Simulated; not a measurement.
# TlAlF4, a composed functional: a self-consistent calculation at fixed positions

Program: an electronic-structure code (development build), plane waves with its own PAW datasets. The cell is a known structure type with other elements put in, at an estimated volume, with no exact symmetry. It was generated, and needn't be a real material.

## Input

Lengths are in Å, energies in eV and positions fractional. Keys for the starting density, mixing and convergence are left out.

```yaml
crystal:
  lattice:
    - [3.46787254, -0.00436, 0.00703434]
    - [-0.00436, 3.48416054, 0.0182634]
    - [0.0124129, 0.03222653, 6.17036514]
  atoms:
    - { symbol: Tl, position: [0.004961, 0.939999, 0.941064] }
    - { symbol: Al, position: [0.54587, 0.504986, 0.52124] }
    - { symbol: F, position: [0.475004, 0.034408, 0.52198] }
    - { symbol: F, position: [0.955064, 0.513568, 0.511376] }
    - { symbol: F, position: [0.461597, 0.499825, 0.201227] }
    - { symbol: F, position: [0.448691, 0.499129, 0.772182] }
kpoints:
  mp_grid: { grid: [5, 5, 3], shift: [0.0, 0.0, 0.0] }
magnetization:
  spin_polarized: false
scf:
  occupations: { method: cold, width: 0.0833 }
  lower_state_search: "off"
hamiltonian:
  pseudopotentials: { kind: paw }
  xc: { exchange: { pbe: 0.66, rpw86: 0.34 }, correlation: pbe }
basis:
  ecutwfc: 420
```

## Result

- Free energy: -15259.5350 eV per cell, -2543.2558 eV per atom (its zero depends on the PAW datasets)
- Energy extrapolated to zero smearing: -15259.5350 eV per cell
- Valence electrons: 44
- k-points at the start of the run: 38
- Spin: not polarised

Electrons near each atom are the smooth valence density's integral over a sphere (radii in Å: Tl 1.40, Al 1.40, F 0.96). The spheres may overlap, only waves up to 11 Å⁻¹ are summed, and the values aren't ionic charges.

| Atom | Electrons |
|---|---|
| Tl 1 | 11.19 |
| Al 2 | 7.56 |
| F 3 | 6.88 |
| F 4 | 6.95 |
| F 5 | 6.70 |
| F 6 | 6.88 |

Long-wave Fourier components of the smooth valence density, as its integral over the cell times exp(-iG·r), in electrons:

| h k l | d, Å | Re | Im |
|---|---|---|---|
| 0 0 1 | 6.170 | -1.96 | 5.73 |
| 0 1 0 | 3.484 | -5.23 | 2.08 |
| 1 0 0 | 3.468 | -4.22 | -2.50 |
| 0 0 2 | 3.085 | 6.61 | 0.63 |
| 0 1 1 | 3.047 | 3.49 | 5.57 |
| 1 0 1 | 3.028 | 5.20 | 0.35 |
| 0 1 -1 | 3.020 | 4.99 | 0.63 |
| 1 0 -1 | 3.018 | 4.13 | -3.70 |
| 1 -1 0 | 2.461 | 5.38 | -3.13 |
| 1 1 0 | 2.455 | 4.89 | 3.80 |
| 0 1 2 | 2.322 | 9.97 | 4.82 |
| 1 0 2 | 2.310 | 11.4 | 8.32 |
| 1 0 -2 | 2.300 | 11.6 | -2.48 |
| 0 1 -2 | 2.298 | 12.7 | -3.23 |

This state isn't known to be the ground state.
